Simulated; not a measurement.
# MoSb, r2SCAN: a self-consistent calculation at fixed positions

Program: an electronic-structure code (development build), plane waves with its own PAW datasets. The cell is a known structure type with other elements put in, at an estimated volume. It was generated, and needn't be a real material.

## Input

Lengths are in Å, energies in eV and positions fractional. Keys for the starting density, mixing and convergence are left out.

```yaml
crystal:
  lattice:
    - [3.5183683, 0.0, 0.0]
    - [-1.75918415, 3.04700013, 0.0]
    - [0.0, 0.0, 3.44286241]
  atoms:
    - { symbol: Mo, position: [0.0, 0.0, 0.0] }
    - { symbol: Sb, position: [0.6667, 0.3333, 0.5] }
kpoints:
  mp_grid: { grid: [6, 6, 5], shift: [0.0, 0.0, 0.0] }
magnetization:
  spin_polarized: false
scf:
  occupations: { method: fermi_dirac }
  lower_state_search: "off"
hamiltonian:
  pseudopotentials: { kind: paw }
  xc: r2scan
basis:
  ecutwfc: 500
```

## Result

- Free energy: -11466.1406 eV per cell, -5733.0703 eV per atom (its zero depends on the PAW datasets)
- Energy extrapolated to zero smearing: -11466.1241 eV per cell
- Valence electrons: 29
- k-points at the start of the run: 39
- Spin: not polarised

Electrons near each atom are the smooth valence density's integral over a sphere (radii in Å: Mo 1.40, Sb 1.40). The spheres may overlap, only waves up to 11 Å⁻¹ are summed, and the values aren't ionic charges.

| Atom | Electrons |
|---|---|
| Mo 1 | 12.86 |
| Sb 2 | 13.57 |

Long-wave Fourier components of the smooth valence density, as its integral over the cell times exp(-iG·r), in electrons:

| h k l | d, Å | Re | Im |
|---|---|---|---|
| 0 0 1 | 3.443 | -1.02 | 0.00 |
| 0 1 0 | 3.047 | 3.36 | -7.77 |
| 1 0 0 | 3.047 | 3.36 | 7.77 |
| 1 -1 0 | 3.047 | 3.35 | -7.77 |
| 0 1 1 | 2.282 | 8.81 | 5.92 |
| 0 1 -1 | 2.282 | 8.81 | 5.92 |
| 1 0 1 | 2.282 | 8.81 | -5.92 |
| 1 0 -1 | 2.282 | 8.81 | -5.92 |
| 1 -1 1 | 2.282 | 8.81 | 5.92 |
| 1 -1 -1 | 2.282 | 8.81 | 5.92 |
| 1 1 0 | 1.759 | 8.30 | 0.00 |
| 1 -2 0 | 1.759 | 8.30 | 0.00 |
| 2 -1 0 | 1.759 | 8.30 | 0.00 |
| 0 0 2 | 1.721 | 7.87 | 0.00 |

This state isn't known to be the ground state.
